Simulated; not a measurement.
# S2Cd4Br4O6, PBE: a self-consistent calculation at fixed positions

Program: an electronic-structure code (development build), plane waves with its own PAW datasets. The cell is a known structure type with other elements put in, at an estimated volume. It was generated, and needn't be a real material.

## Input

Lengths are in Å, energies in eV and positions fractional. Keys for the starting density, mixing and convergence are left out.

```yaml
crystal:
  lattice:
    - [6.497597, 0.0, 0.0]
    - [0.84597, 6.567455, 0.0]
    - [2.952525, 2.665923, 7.044027]
  atoms:
    - { symbol: S, position: [0.22714, 0.23982, 0.75794] }
    - { symbol: S, position: [0.77286, 0.76018, 0.24206] }
    - { symbol: Cd, position: [0.71739, 0.55894, 0.73304] }
    - { symbol: Cd, position: [0.28261, 0.44106, 0.26696] }
    - { symbol: Cd, position: [0.27495, 0.82169, 0.53835] }
    - { symbol: Cd, position: [0.72505, 0.17831, 0.46165] }
    - { symbol: Br, position: [0.14839, 0.07679, 0.24609] }
    - { symbol: Br, position: [0.85161, 0.92321, 0.75391] }
    - { symbol: Br, position: [0.69513, 0.30414, 0.08531] }
    - { symbol: Br, position: [0.30487, 0.69586, 0.91469] }
    - { symbol: O, position: [0.5112, 0.3359, 0.7027] }
    - { symbol: O, position: [0.4888, 0.6641, 0.2973] }
    - { symbol: O, position: [0.3342, 0.1641, 0.5339] }
    - { symbol: O, position: [0.6658, 0.8359, 0.4661] }
    - { symbol: O, position: [0.0931, 0.5028, 0.6465] }
    - { symbol: O, position: [0.9069, 0.4972, 0.3535] }
kpoints:
  mp_grid: { grid: [3, 3, 3], shift: [0.5, 0.0, 0.0] }
magnetization:
  spin_polarized: false
scf:
  occupations: { method: fermi_dirac }
  lower_state_search: "off"
hamiltonian:
  pseudopotentials: { kind: paw }
  xc: pbe
basis:
  ecutwfc: 420
```

## Result

- Free energy: -49354.3820 eV per cell, -3084.6489 eV per atom (its zero depends on the PAW datasets)
- Energy extrapolated to zero smearing: -49354.3819 eV per cell
- Valence electrons: 156
- k-points at the start of the run: 14
- Spin: not polarised

Electrons near each atom are the smooth valence density's integral over a sphere (radii in Å: S 1.32, Cd 1.40, Br 1.40, O 0.95). The spheres may overlap, only waves up to 11 Å⁻¹ are summed, and the values aren't ionic charges.

| Atom | Electrons |
|---|---|
| S 1 | 5.20 |
| S 2 | 5.20 |
| Cd 3 | 18.63 |
| Cd 4 | 18.63 |
| Cd 5 | 18.62 |
| Cd 6 | 18.62 |
| Br 7 | 6.12 |
| Br 8 | 6.12 |
| Br 9 | 6.12 |
| Br 10 | 6.12 |
| O 11 | 5.51 |
| O 12 | 5.51 |
| O 13 | 5.53 |
| O 14 | 5.53 |
| O 15 | 5.52 |
| O 16 | 5.52 |

Long-wave Fourier components of the smooth valence density, as its integral over the cell times exp(-iG·r), in electrons:

| h k l | d, Å | Re | Im |
|---|---|---|---|
| 0 0 1 | 7.044 | -49.6 | 0.00 |
| 0 1 0 | 6.142 | -22.1 | 0.00 |
| 1 0 0 | 6.049 | -16.1 | 0.00 |
| 0 1 1 | 5.745 | -22.2 | 0.00 |
| 1 0 1 | 5.653 | -8.18 | 0.00 |
| 1 1 1 | 4.881 | 12.0 | 0.00 |
| 1 -1 0 | 4.331 | -3.91 | 0.00 |
| 1 1 0 | 4.289 | 11.5 | 0.00 |
| 0 1 -1 | 3.983 | -0.51 | 0.00 |
| 1 0 -1 | 3.963 | 19.3 | 0.00 |
| 1 1 2 | 3.783 | 19.7 | 0.00 |
| 1 -1 -1 | 3.694 | -6.33 | 0.00 |
| 1 -1 1 | 3.685 | 47.4 | 0.00 |
| 0 1 2 | 3.666 | 42.7 | 0.00 |

This state isn't known to be the ground state.
